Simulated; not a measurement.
# Bi4O10Sn2, r2SCAN: a self-consistent calculation at fixed positions

Program: an electronic-structure code (development build), plane waves with its own PAW datasets. The cell is a known structure type with other elements put in, then strained and with its atoms displaced. It was generated, and needn't be a real material.

## Input

Lengths are in Å, energies in eV and positions fractional. Keys for the starting density, mixing and convergence are left out.

```yaml
crystal:
  lattice:
    - [0.131449, 5.553719, -0.070425]
    - [7.705512, -2.589401, -0.090978]
    - [0.086603, 0.068925, -5.29843]
  atoms:
    - { symbol: Bi, position: [0.378691, 0.343412, 0.73954] }
    - { symbol: Bi, position: [0.592915, 0.64291, 0.238935] }
    - { symbol: Bi, position: [0.055625, 0.677748, 0.746114] }
    - { symbol: Bi, position: [0.947155, 0.342134, 0.252859] }
    - { symbol: O, position: [0.567734, 0.991878, 0.447069] }
    - { symbol: O, position: [0.412477, 0.993348, 0.97083] }
    - { symbol: O, position: [0.251956, 0.206009, 0.351132] }
    - { symbol: O, position: [0.761017, 0.806017, 0.852953] }
    - { symbol: O, position: [0.061214, 0.805088, 0.354562] }
    - { symbol: O, position: [0.926726, 0.193527, 0.834008] }
    - { symbol: Sn, position: [0.67256, 0.001586, 0.758204] }
    - { symbol: Sn, position: [0.319085, 0.992588, 0.293464] }
    - { symbol: O, position: [0.699292, 0.48182, 0.530296] }
    - { symbol: O, position: [0.268181, 0.501919, 0.007267] }
    - { symbol: O, position: [0.218293, 0.479997, 0.5515] }
    - { symbol: O, position: [0.760869, 0.495938, 0.024035] }
kpoints:
  mp_grid: { grid: [4, 3, 4], shift: [0.5, 0.0, 0.0] }
magnetization:
  spin_polarized: false
scf:
  occupations: { method: fermi_dirac }
  lower_state_search: "off"
hamiltonian:
  pseudopotentials: { kind: paw }
  xc: r2scan
basis:
  ecutwfc: 500
```

## Result

- Free energy: -67396.8673 eV per cell, -4212.3042 eV per atom (its zero depends on the PAW datasets)
- Energy extrapolated to zero smearing: -67396.8673 eV per cell
- Valence electrons: 148
- k-points at the start of the run: 24
- Spin: not polarised

Electrons near each atom are the smooth valence density's integral over a sphere (radii in Å: Bi 1.40, O 0.95, Sn 1.40). The spheres may overlap, only waves up to 11 Å⁻¹ are summed, and the values aren't ionic charges.

| Atom | Electrons |
|---|---|
| Bi 1 | 13.18 |
| Bi 2 | 12.81 |
| Bi 3 | 12.64 |
| Bi 4 | 12.68 |
| O 5 | 6.23 |
| O 6 | 6.04 |
| O 7 | 5.77 |
| O 8 | 5.81 |
| O 9 | 5.85 |
| O 10 | 5.78 |
| Sn 11 | 14.02 |
| Sn 12 | 14.66 |
| O 13 | 5.76 |
| O 14 | 5.77 |
| O 15 | 5.87 |
| O 16 | 5.77 |

Long-wave Fourier components of the smooth valence density, as its integral over the cell times exp(-iG·r), in electrons:

| h k l | d, Å | Re | Im |
|---|---|---|---|
| 0 1 0 | 7.762 | -7.57 | -0.56 |
| 1 0 0 | 5.304 | -6.34 | -2.47 |
| 0 0 1 | 5.295 | -2.82 | 1.74 |
| 1 -1 0 | 5.148 | -4.61 | -0.13 |
| 0 1 1 | 4.440 | -2.23 | 2.82 |
| 0 1 -1 | 4.311 | -2.02 | 2.21 |
| 0 2 0 | 3.881 | 17.2 | 5.51 |
| 1 1 0 | 3.876 | -22.8 | -0.02 |
| 1 0 1 | 3.813 | -7.15 | 9.00 |
| 1 -1 1 | 3.714 | -9.03 | 6.92 |
| 1 -2 0 | 3.698 | -32.8 | -0.16 |
| 1 0 -1 | 3.685 | 8.11 | 5.53 |
| 1 -1 -1 | 3.669 | 9.90 | 4.76 |
| 1 1 1 | 3.191 | -43.9 | -5.18 |

This state isn't known to be the ground state.
